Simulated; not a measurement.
# In2, r2SCAN: a self-consistent calculation at fixed positions

Program: an electronic-structure code (development build), plane waves with its own PAW datasets. The system is an isolated atom, molecule or cluster in a periodic box.

## Input

Lengths are in Å, energies in eV and positions fractional. Keys for the starting density, mixing and convergence are left out.

```yaml
crystal:
  lattice:
    - [12.415723, 0.0, 0.0]
    - [0.0, 12.415723, 0.0]
    - [0.0, 0.0, 12.415723]
  atoms:
    - { symbol: In, position: [0.5, 0.5, 0.376130785], spin: 0.5 }
    - { symbol: In, position: [0.5, 0.5, 0.623869215], spin: 0.5 }
kpoints:
  mp_grid: { grid: [1, 1, 1], shift: [0.0, 0.0, 0.0] }
magnetization:
  spin_polarized: true
scf:
  occupations: { method: fermi_dirac }
hamiltonian:
  pseudopotentials: { kind: paw }
  xc: r2scan
basis:
  ecutwfc: 500
total_charge: 1
```

## Result

- Free energy: -11216.3566 eV per cell, -5608.1783 eV per atom (its zero depends on the PAW datasets)
- Energy extrapolated to zero smearing: -11216.3476 eV per cell
- Valence electrons: 25
- k-points at the start of the run: 1
- Spin: collinear
- Total spin moment of the cell: about 1.0 μB

Electrons near each atom are the smooth valence density's integral over a sphere (radii in Å: In 1.40). The spheres may overlap, only waves up to 11 Å⁻¹ are summed, and the values aren't ionic charges. The spin moments are the program's own, from other spheres that don't overlap.

| Atom | Electrons | Spin moment, μB |
|---|---|---|
| In 1 | 11.23 | 0.19 |
| In 2 | 11.23 | 0.19 |

Long-wave Fourier components of the smooth valence density, as its integral over the cell times exp(-iG·r), in electrons:

| h k l | d, Å | Re | Im |
|---|---|---|---|
| 0 0 1 | 12.416 | -17.1 | 0.00 |
| 0 1 0 | 12.416 | -24.2 | 0.00 |
| 1 0 0 | 12.416 | -24.2 | 0.00 |
| 0 1 1 | 8.779 | 16.6 | 0.00 |
| 0 1 -1 | 8.779 | 16.6 | 0.00 |
| 1 0 1 | 8.779 | 16.6 | 0.00 |
| 1 0 -1 | 8.779 | 16.6 | 0.00 |
| 1 1 0 | 8.779 | 23.4 | 0.00 |
| 1 -1 0 | 8.779 | 23.4 | 0.00 |
| 1 1 1 | 7.168 | -16.1 | 0.00 |
| 1 1 -1 | 7.168 | -16.1 | 0.00 |
| 1 -1 1 | 7.168 | -16.1 | 0.00 |
| 1 -1 -1 | 7.168 | -16.1 | 0.00 |
| 0 0 2 | 6.208 | 0.31 | 0.00 |

This state isn't known to be the ground state.
